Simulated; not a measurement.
# K4HgP2, PBE: a self-consistent calculation at fixed positions

Program: an electronic-structure code (development build), plane waves with its own PAW datasets. The cell is strained, with displaced atoms. It was generated, and needn't be a real material.

## Input

Lengths are in Å, energies in eV and positions fractional. Keys for the starting density, mixing and convergence are left out.

```yaml
crystal:
  lattice:
    - [2.785924, 4.9259, 0.05291]
    - [-2.796905, 4.93224, 0.006347]
    - [0.077493, -3.231794, 9.108764]
  atoms:
    - { symbol: K, position: [0.380407, 0.4076, 0.170556] }
    - { symbol: K, position: [0.612283, 0.62512, 0.834872] }
    - { symbol: Hg, position: [0.995475, 0.006202, 0.999256] }
    - { symbol: P, position: [0.107496, 0.067705, 0.260257] }
    - { symbol: P, position: [0.89835, 0.939844, 0.734654] }
    - { symbol: K, position: [0.188031, 0.23339, 0.638424] }
    - { symbol: K, position: [0.797287, 0.789567, 0.373553] }
kpoints:
  mp_grid: { grid: [4, 4, 2], shift: [0.0, 0.5, 0.0] }
magnetization:
  spin_polarized: false
scf:
  occupations: { method: fermi_dirac, width: 0.0133 }
  lower_state_search: "off"
hamiltonian:
  pseudopotentials: { kind: paw }
  xc: pbe
basis:
  ecutwfc: 420
```

## Result

- Free energy: -21478.6309 eV per cell, -3068.3758 eV per atom (its zero depends on the PAW datasets)
- Energy extrapolated to zero smearing: -21478.6309 eV per cell
- Valence electrons: 66
- k-points at the start of the run: 16
- Spin: not polarised

Electrons near each atom are the smooth valence density's integral over a sphere (radii in Å: K 1.40, Hg 1.40, P 1.39). The spheres may overlap, only waves up to 11 Å⁻¹ are summed, and the values aren't ionic charges.

| Atom | Electrons |
|---|---|
| K 1 | 7.85 |
| K 2 | 7.84 |
| Hg 3 | 18.74 |
| P 4 | 4.40 |
| P 5 | 4.39 |
| K 6 | 7.84 |
| K 7 | 7.84 |

Long-wave Fourier components of the smooth valence density, as its integral over the cell times exp(-iG·r), in electrons:

| h k l | d, Å | Re | Im |
|---|---|---|---|
| 0 0 1 | 9.127 | 15.2 | 0.35 |
| 1 1 -1 | 4.841 | 14.8 | 0.09 |
| 1 0 0 | 4.795 | 16.6 | 0.35 |
| 0 1 0 | 4.781 | 14.9 | 0.12 |
| 1 1 0 | 4.655 | 10.1 | -0.17 |
| 0 1 -1 | 4.594 | 9.19 | -0.59 |
| 0 0 2 | 4.564 | 0.82 | 0.24 |
| 1 0 -1 | 4.545 | 10.3 | -0.66 |
| 1 0 1 | 3.997 | 5.07 | 0.49 |
| 1 1 -2 | 3.977 | 6.93 | 0.85 |
| 0 1 1 | 3.949 | 8.30 | 0.06 |
| 1 1 1 | 3.686 | 31.9 | -1.74 |
| 0 1 -2 | 3.651 | 31.6 | -1.13 |
| 1 0 -2 | 3.596 | 31.3 | 2.40 |

This state isn't known to be the ground state.
